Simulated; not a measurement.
# Y2O6Tl2, PBE0: a self-consistent calculation at fixed positions

Program: an electronic-structure code (development build), plane waves with its own PAW datasets. The cell is a known structure type with other elements put in, then strained and with its atoms displaced. It was generated, and needn't be a real material.

## Input

Lengths are in Å, energies in eV and positions fractional. Keys for the starting density, mixing and convergence are left out.

```yaml
crystal:
  lattice:
    - [6.009144, 0.071973, 0.099136]
    - [-2.942241, 5.185413, -0.02379]
    - [0.040436, -3.456312, 5.051591]
  atoms:
    - { symbol: "Y", position: [0.010217, 0.013335, 0.002184] }
    - { symbol: "Y", position: [0.489623, 0.001496, 0.482291] }
    - { symbol: O, position: [0.821138, 0.514917, 0.74854] }
    - { symbol: O, position: [0.232359, 0.049235, 0.774553] }
    - { symbol: O, position: [0.697183, 0.935814, 0.756278] }
    - { symbol: O, position: [0.739357, 0.918536, 0.224784] }
    - { symbol: O, position: [0.203534, 0.515453, 0.255673] }
    - { symbol: O, position: [0.292272, 0.044161, 0.256723] }
    - { symbol: Tl, position: [0.243752, 0.487909, 0.74099] }
    - { symbol: Tl, position: [0.751505, 0.500451, 0.245533] }
kpoints:
  mp_grid: { grid: [2, 3, 2], shift: [0, 0, 0] }
magnetization:
  spin_polarized: false
scf:
  occupations: { method: gaussian, width: 0.0557 }
hamiltonian:
  pseudopotentials: { kind: paw }
  xc: pbe0
basis:
  ecutwfc: 420
```

## Result

The hybrid ran on the mesh above. Its free energy and density were then corrected to a 4×4×4 mesh, by adding the change that a PBE run showed between the two meshes.

- Free energy: -33993.0714 eV per cell, -3399.3071 eV per atom (its zero depends on the PAW datasets)
- Valence electrons: 84
- k-points at the start of the run: 8
- Spin: not polarised

Electrons near each atom are the smooth valence density's integral over a sphere (radii in Å: Y 1.40, O 0.95, Tl 1.40). The spheres may overlap, only waves up to 11 Å⁻¹ are summed, and the values aren't ionic charges.

| Atom | Electrons |
|---|---|
| Y 1 | 9.60 |
| Y 2 | 9.26 |
| O 3 | 5.56 |
| O 4 | 5.67 |
| O 5 | 5.55 |
| O 6 | 5.59 |
| O 7 | 5.61 |
| O 8 | 5.66 |
| Tl 9 | 10.85 |
| Tl 10 | 10.84 |

Long-wave Fourier components of the smooth valence density, as its integral over the cell times exp(-iG·r), in electrons:

| h k l | d, Å | Re | Im |
|---|---|---|---|
| 0 0 1 | 5.067 | 1.27 | -1.00 |
| 1 0 0 | 5.022 | 1.50 | -1.48 |
| 0 1 -1 | 4.923 | 0.70 | 0.47 |
| 1 -1 0 | 4.846 | 1.44 | -0.59 |
| 0 1 0 | 4.322 | 5.63 | 1.31 |
| 1 -1 1 | 4.312 | 6.00 | 1.70 |
| 1 0 -1 | 4.260 | 5.97 | -0.98 |
| 1 0 1 | 3.130 | 16.8 | 3.05 |
| 0 1 -2 | 3.059 | 16.0 | -4.99 |
| 1 1 -1 | 3.042 | 14.8 | -0.22 |
| 1 -1 -1 | 3.025 | 17.7 | -0.94 |
| 2 -1 0 | 3.003 | 14.1 | -0.65 |
| 1 -2 1 | 2.981 | 14.3 | 0.75 |
| 1 -1 2 | 2.646 | 1.74 | -1.27 |

This state isn't known to be the ground state.
